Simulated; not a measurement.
# Ir4Nd2, r2SCAN: a self-consistent calculation at fixed positions

Program: an electronic-structure code (development build), plane waves with its own PAW datasets. The cell is a known structure type with other elements put in, at an estimated volume. It was generated, and needn't be a real material.

## Input

Lengths are in Å, energies in eV and positions fractional. Keys for the starting density, mixing and convergence are left out.

```yaml
crystal:
  lattice:
    - [0.0, 3.821858, 3.821858]
    - [3.821858, 0.0, 3.821858]
    - [3.821858, 3.821858, 0.0]
  atoms:
    - { symbol: Ir, position: [0.625, 0.625, 0.625] }
    - { symbol: Ir, position: [0.125, 0.625, 0.625] }
    - { symbol: Ir, position: [0.625, 0.625, 0.125] }
    - { symbol: Ir, position: [0.625, 0.125, 0.625] }
    - { symbol: Nd, position: [0.0, 0.0, 0.0] }
    - { symbol: Nd, position: [0.25, 0.25, 0.25] }
kpoints:
  mp_grid: { grid: [4, 4, 4], shift: [0.0, 0.0, 0.0] }
magnetization:
  spin_polarized: false
scf:
  occupations: { method: methfessel_paxton, width: 0.0138 }
hamiltonian:
  pseudopotentials: { kind: paw }
  xc: r2scan
basis:
  ecutwfc: 500
```

## Result

- Free energy: -62484.4510 eV per cell, -10414.0752 eV per atom (its zero depends on the PAW datasets)
- Energy extrapolated to zero smearing: -62484.4510 eV per cell
- Valence electrons: 96
- k-points at the start of the run: 36 (the crystal's symmetry wasn't imposed)
- Spin: not polarised

Electrons near each atom are the smooth valence density's integral over a sphere (radii in Å: Ir 1.40, Nd 1.40). The spheres may overlap, only waves up to 11 Å⁻¹ are summed, and the values aren't ionic charges.

| Atom | Electrons |
|---|---|
| Ir 1 | 16.10 |
| Ir 2 | 16.10 |
| Ir 3 | 16.10 |
| Ir 4 | 16.10 |
| Nd 5 | 11.62 |
| Nd 6 | 11.62 |

Long-wave Fourier components of the smooth valence density, as its integral over the cell times exp(-iG·r), in electrons:

| h k l | d, Å | Re | Im |
|---|---|---|---|
| 0 0 1 | 4.413 | -9.11 | 9.11 |
| 0 1 0 | 4.413 | -9.12 | 9.12 |
| 1 0 0 | 4.413 | -9.12 | 9.12 |
| 1 1 1 | 4.413 | -9.12 | -9.12 |
| 0 1 -1 | 2.703 | 11.1 | 0.00 |
| 1 0 -1 | 2.703 | 11.1 | 0.00 |
| 1 1 2 | 2.703 | 11.1 | 0.00 |
| 1 2 1 | 2.703 | 11.1 | 0.00 |
| 1 -1 0 | 2.703 | 11.1 | 0.00 |
| 2 1 1 | 2.703 | 11.1 | 0.00 |
| 0 1 2 | 2.305 | 14.5 | 14.5 |
| 0 2 1 | 2.305 | 14.5 | 14.5 |
| 1 0 2 | 2.305 | 14.5 | 14.5 |
| 1 1 -1 | 2.305 | 14.5 | -14.5 |

This state isn't known to be the ground state.
